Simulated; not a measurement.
# Pd3Ni3Mg3, a composed functional: a self-consistent calculation at fixed positions

Program: an electronic-structure code (development build), plane waves with its own PAW datasets. The cell is a known structure type with other elements put in, at an estimated volume. It was generated, and needn't be a real material.

## Input

Lengths are in Å, energies in eV and positions fractional. Keys for the starting density, mixing and convergence are left out.

```yaml
crystal:
  lattice:
    - [6.626434, 0.0, 0.0]
    - [-3.313217, 5.738664, 0.0]
    - [0.0, 0.0, 3.569847]
  atoms:
    - { symbol: Pd, position: [0.3333, 0.6667, 0.5] }
    - { symbol: Pd, position: [0.6667, 0.3333, 0.5] }
    - { symbol: Ni, position: [0.41365, 0.0, 0.0] }
    - { symbol: Ni, position: [0.58635, 0.58635, 0.0] }
    - { symbol: Ni, position: [0.0, 0.41365, 0.0] }
    - { symbol: Pd, position: [0.0, 0.0, 0.0] }
    - { symbol: Mg, position: [0.7574, 0.0, 0.5] }
    - { symbol: Mg, position: [0.2426, 0.2426, 0.5] }
    - { symbol: Mg, position: [0.0, 0.7574, 0.5] }
kpoints:
  mp_grid: { grid: [3, 3, 5], shift: [0.0, 0.0, 0.0] }
magnetization:
  spin_polarized: false
scf:
  occupations: { method: fermi_dirac }
  lower_state_search: "off"
hamiltonian:
  pseudopotentials: { kind: paw }
  xc: { exchange: r2scan, correlation: pbesol }
basis:
  ecutwfc: 500
```

## Result

- Free energy: -44314.9082 eV per cell, -4923.8787 eV per atom (its zero depends on the PAW datasets)
- Energy extrapolated to zero smearing: -44314.7815 eV per cell
- Valence electrons: 138
- k-points at the start of the run: 12
- Spin: not polarised

Electrons near each atom are the smooth valence density's integral over a sphere (radii in Å: Pd 1.40, Ni 1.38, Mg 1.40). The spheres may overlap, only waves up to 11 Å⁻¹ are summed, and the values aren't ionic charges.

| Atom | Electrons |
|---|---|
| Pd 1 | 17.43 |
| Pd 2 | 17.43 |
| Ni 3 | 17.38 |
| Ni 4 | 17.38 |
| Ni 5 | 17.38 |
| Pd 6 | 17.72 |
| Mg 7 | 9.38 |
| Mg 8 | 9.38 |
| Mg 9 | 9.38 |

Long-wave Fourier components of the smooth valence density, as its integral over the cell times exp(-iG·r), in electrons:

| h k l | d, Å | Re | Im |
|---|---|---|---|
| 0 1 0 | 5.739 | -2.14 | 0.00 |
| 1 0 0 | 5.739 | -2.14 | 0.00 |
| 1 -1 0 | 5.739 | -2.15 | 0.00 |
| 0 0 1 | 3.570 | 7.97 | 0.00 |
| 1 1 0 | 3.313 | 13.3 | -13.3 |
| 1 -2 0 | 3.313 | 13.3 | -13.3 |
| 2 -1 0 | 3.313 | 13.3 | 13.3 |
| 1 0 1 | 3.031 | 6.01 | 0.00 |
| 1 0 -1 | 3.031 | 6.01 | 0.00 |
| 0 1 1 | 3.031 | 6.01 | 0.00 |
| 0 1 -1 | 3.031 | 6.01 | 0.00 |
| 1 -1 1 | 3.031 | 6.02 | 0.00 |
| 1 -1 -1 | 3.031 | 6.02 | 0.00 |
| 0 2 0 | 2.869 | 18.9 | 0.00 |

This state isn't known to be the ground state.
